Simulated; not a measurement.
# Ni4As2O8, a composed functional: a self-consistent calculation at fixed positions

Program: an electronic-structure code (development build), plane waves with its own PAW datasets. The cell is a known structure type with other elements put in, at an estimated volume. It was generated, and needn't be a real material.

## Input

Lengths are in Å, energies in eV and positions fractional. Keys for the starting density, mixing and convergence are left out.

```yaml
crystal:
  lattice:
    - [0.0, 4.10238688, 4.10238688]
    - [4.10238688, 0.0, 4.10238688]
    - [4.10238688, 4.10238688, 0.0]
  atoms:
    - { symbol: Ni, position: [0.625, 0.625, 0.625] }
    - { symbol: Ni, position: [0.125, 0.625, 0.625] }
    - { symbol: Ni, position: [0.625, 0.625, 0.125] }
    - { symbol: Ni, position: [0.625, 0.125, 0.625] }
    - { symbol: As, position: [0.0, 0.0, 0.0] }
    - { symbol: As, position: [0.25, 0.25, 0.25] }
    - { symbol: O, position: [0.368, 0.368, 0.368] }
    - { symbol: O, position: [0.354, 0.882, 0.882] }
    - { symbol: O, position: [0.368, 0.368, 0.896] }
    - { symbol: O, position: [0.882, 0.354, 0.882] }
    - { symbol: O, position: [0.896, 0.368, 0.368] }
    - { symbol: O, position: [0.882, 0.882, 0.882] }
    - { symbol: O, position: [0.368, 0.896, 0.368] }
    - { symbol: O, position: [0.882, 0.882, 0.354] }
kpoints:
  mp_grid: { grid: [4, 4, 4], shift: [0.0, 0.0, 0.0] }
magnetization:
  spin_polarized: false
scf:
  occupations: { method: fermi_dirac }
  lower_state_search: "off"
hamiltonian:
  pseudopotentials: { kind: paw }
  xc: { exchange: r2scan, correlation: pbe }
basis:
  ecutwfc: 500
```

## Result

- Free energy: -37645.9751 eV per cell, -2688.9982 eV per atom (its zero depends on the PAW datasets)
- Energy extrapolated to zero smearing: -37645.6413 eV per cell
- Valence electrons: 150
- k-points at the start of the run: 8
- Spin: not polarised

Electrons near each atom are the smooth valence density's integral over a sphere (radii in Å: Ni 1.38, As 1.40, O 0.95). The spheres may overlap, only waves up to 11 Å⁻¹ are summed, and the values aren't ionic charges.

| Atom | Electrons |
|---|---|
| Ni 1 | 17.59 |
| Ni 2 | 17.59 |
| Ni 3 | 17.59 |
| Ni 4 | 17.59 |
| As 5 | 17.02 |
| As 6 | 17.02 |
| O 7 | 5.86 |
| O 8 | 5.86 |
| O 9 | 5.86 |
| O 10 | 5.86 |
| O 11 | 5.86 |
| O 12 | 5.86 |
| O 13 | 5.86 |
| O 14 | 5.86 |

Long-wave Fourier components of the smooth valence density, as its integral over the cell times exp(-iG·r), in electrons:

| h k l | d, Å | Re | Im |
|---|---|---|---|
| 0 0 1 | 4.737 | -8.17 | 8.17 |
| 0 1 0 | 4.737 | -8.17 | 8.17 |
| 1 0 0 | 4.737 | -8.17 | 8.17 |
| 1 1 1 | 4.737 | -8.17 | -8.17 |
| 0 1 -1 | 2.901 | 19.3 | 0.00 |
| 1 0 -1 | 2.901 | 19.3 | 0.00 |
| 1 1 2 | 2.901 | 19.3 | 0.00 |
| 1 2 1 | 2.901 | 19.3 | 0.00 |
| 1 -1 0 | 2.901 | 19.3 | 0.00 |
| 2 1 1 | 2.901 | 19.3 | 0.00 |
| 1 1 -1 | 2.474 | 26.5 | -26.5 |
| 1 2 0 | 2.474 | 26.5 | 26.5 |
| 1 2 2 | 2.474 | 26.5 | -26.5 |
| 2 1 0 | 2.474 | 26.5 | 26.5 |

This state isn't known to be the ground state.
